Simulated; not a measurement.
# Ge4Mg8, a composed functional: a self-consistent calculation at fixed positions

Program: an electronic-structure code (development build), plane waves with its own PAW datasets. The cell is a known structure type with other elements put in, at an estimated volume. It was generated, and needn't be a real material.

## Input

Lengths are in Å, energies in eV and positions fractional. Keys for the starting density, mixing and convergence are left out.

```yaml
crystal:
  lattice:
    - [6.058712, 0.0, 0.0]
    - [-3.029356, 5.247001, 0.0]
    - [0.0, 0.0, 9.628205]
  atoms:
    - { symbol: Ge, position: [0.6667, 0.3333, 0.05718] }
    - { symbol: Ge, position: [0.3334, 0.6667, 0.55718] }
    - { symbol: Ge, position: [0.6667, 0.3333, 0.44282] }
    - { symbol: Ge, position: [0.3333, 0.6666, 0.94282] }
    - { symbol: Mg, position: [0.16225, 0.3245, 0.25] }
    - { symbol: Mg, position: [0.83775, 0.16225, 0.75] }
    - { symbol: Mg, position: [0.6755, 0.83775, 0.25] }
    - { symbol: Mg, position: [0.83775, 0.6755, 0.75] }
    - { symbol: Mg, position: [0.16225, 0.83775, 0.25] }
    - { symbol: Mg, position: [0.3245, 0.16225, 0.75] }
    - { symbol: Mg, position: [0.0, 0.0, 0.0] }
    - { symbol: Mg, position: [0.0, 0.0, 0.5] }
kpoints:
  mp_grid: { grid: [4, 4, 2], shift: [0.0, 0.0, 0.5] }
magnetization:
  spin_polarized: false
scf:
  occupations: { method: fermi_dirac }
  lower_state_search: "off"
hamiltonian:
  pseudopotentials: { kind: paw }
  xc: { exchange: r2scan, correlation: pbesol }
basis:
  ecutwfc: 500
```

## Result

- Free energy: -32654.3622 eV per cell, -2721.1968 eV per atom (its zero depends on the PAW datasets)
- Energy extrapolated to zero smearing: -32654.3190 eV per cell
- Valence electrons: 136
- k-points at the start of the run: 10
- Spin: not polarised

Electrons near each atom are the smooth valence density's integral over a sphere (radii in Å: Ge 1.40, Mg 1.40). The spheres may overlap, only waves up to 11 Å⁻¹ are summed, and the values aren't ionic charges.

| Atom | Electrons |
|---|---|
| Ge 1 | 12.49 |
| Ge 2 | 12.49 |
| Ge 3 | 12.49 |
| Ge 4 | 12.49 |
| Mg 5 | 8.81 |
| Mg 6 | 8.81 |
| Mg 7 | 8.81 |
| Mg 8 | 8.81 |
| Mg 9 | 8.81 |
| Mg 10 | 8.81 |
| Mg 11 | 8.83 |
| Mg 12 | 8.83 |

Long-wave Fourier components of the smooth valence density, as its integral over the cell times exp(-iG·r), in electrons:

| h k l | d, Å | Re | Im |
|---|---|---|---|
| 0 1 0 | 5.247 | 3.26 | 0.00 |
| 1 0 0 | 5.247 | 3.26 | 0.00 |
| 1 -1 0 | 5.247 | 3.25 | 0.01 |
| 0 0 2 | 4.814 | 2.12 | 0.00 |
| 0 1 1 | 4.607 | -0.81 | -0.01 |
| 0 1 -1 | 4.607 | 0.80 | 0.00 |
| 1 0 1 | 4.607 | 0.81 | -0.01 |
| 1 0 -1 | 4.607 | -0.80 | 0.00 |
| 1 -1 1 | 4.607 | -0.81 | 0.00 |
| 1 -1 -1 | 4.607 | 0.81 | 0.00 |
| 0 1 2 | 3.547 | -9.89 | -0.01 |
| 0 1 -2 | 3.547 | -9.89 | 0.00 |
| 1 0 2 | 3.547 | -9.89 | 0.01 |
| 1 0 -2 | 3.547 | -9.89 | 0.00 |

This state isn't known to be the ground state.
